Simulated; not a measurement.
# Sn6Ti10, r2SCAN: a self-consistent calculation at fixed positions

Program: an electronic-structure code (development build), plane waves with its own PAW datasets. The cell is strained, with displaced atoms. It was generated, and needn't be a real material.

## Input

Lengths are in Å, energies in eV and positions fractional. Keys for the starting density, mixing and convergence are left out.

```yaml
crystal:
  lattice:
    - [7.966067, 0.011151, -0.126865]
    - [-3.973377, 7.084115, 0.143952]
    - [-0.085964, 0.063, 5.619212]
  atoms:
    - { symbol: Sn, position: [0.596103, 0.034742, 0.292787] }
    - { symbol: Sn, position: [0.646629, 0.645415, 0.644761] }
    - { symbol: Sn, position: [0.975933, 0.598195, 0.279155] }
    - { symbol: Sn, position: [0.408016, 0.04291, 0.792945] }
    - { symbol: Sn, position: [0.406906, 0.391029, 0.20882] }
    - { symbol: Sn, position: [0.996064, 0.434002, 0.737305] }
    - { symbol: Ti, position: [0.342831, 0.664245, 0.002259] }
    - { symbol: Ti, position: [0.644215, 0.316986, 0.530125] }
    - { symbol: Ti, position: [0.741241, 0.384515, 0.958264] }
    - { symbol: Ti, position: [0.293274, 0.629129, 0.492147] }
    - { symbol: Ti, position: [0.222936, 0.987569, 0.315268] }
    - { symbol: Ti, position: [0.227163, 0.201797, 0.732268] }
    - { symbol: Ti, position: [0.993449, 0.192621, 0.251491] }
    - { symbol: Ti, position: [0.776036, 0.001498, 0.747278] }
    - { symbol: Ti, position: [0.741571, 0.736112, 0.206312] }
    - { symbol: Ti, position: [0.99619, 0.801518, 0.75667] }
kpoints:
  mp_grid: { grid: [3, 3, 3], shift: [0.0, 0.0, 0.0] }
magnetization:
  spin_polarized: false
scf:
  occupations: { method: fermi_dirac }
  lower_state_search: "off"
hamiltonian:
  pseudopotentials: { kind: paw }
  xc: r2scan
basis:
  ecutwfc: 500
```

## Result

- Free energy: -61274.5371 eV per cell, -3829.6586 eV per atom (its zero depends on the PAW datasets)
- Energy extrapolated to zero smearing: -61274.2452 eV per cell
- Valence electrons: 204
- k-points at the start of the run: 14
- Spin: not polarised

Electrons near each atom are the smooth valence density's integral over a sphere (radii in Å: Sn 1.40, Ti 1.40). The spheres may overlap, only waves up to 11 Å⁻¹ are summed, and the values aren't ionic charges.

| Atom | Electrons |
|---|---|
| Sn 1 | 12.49 |
| Sn 2 | 12.65 |
| Sn 3 | 12.63 |
| Sn 4 | 12.64 |
| Sn 5 | 12.50 |
| Sn 6 | 12.80 |
| Ti 7 | 10.72 |
| Ti 8 | 11.21 |
| Ti 9 | 11.25 |
| Ti 10 | 10.91 |
| Ti 11 | 10.70 |
| Ti 12 | 10.82 |
| Ti 13 | 10.55 |
| Ti 14 | 10.65 |
| Ti 15 | 10.82 |
| Ti 16 | 10.82 |

Long-wave Fourier components of the smooth valence density, as its integral over the cell times exp(-iG·r), in electrons:

| h k l | d, Å | Re | Im |
|---|---|---|---|
| 0 1 0 | 7.088 | -9.08 | -0.44 |
| 1 0 0 | 6.953 | -3.82 | 6.20 |
| 1 -1 0 | 6.933 | -6.19 | -11.0 |
| 0 0 1 | 5.616 | -9.75 | 3.21 |
| 0 1 1 | 4.451 | 0.91 | 2.92 |
| 1 -1 -1 | 4.448 | -4.60 | 4.65 |
| 1 0 -1 | 4.404 | 4.12 | -4.56 |
| 0 1 -1 | 4.354 | -3.88 | -3.89 |
| 1 0 1 | 4.335 | -2.55 | 4.39 |
| 1 -1 1 | 4.285 | 4.05 | -0.11 |
| 1 1 0 | 4.070 | -9.73 | -0.55 |
| 1 -2 0 | 4.058 | 6.93 | -8.42 |
| 2 -1 0 | 3.982 | -1.67 | -1.18 |
| 0 2 0 | 3.544 | 5.34 | -17.1 |

This state isn't known to be the ground state.
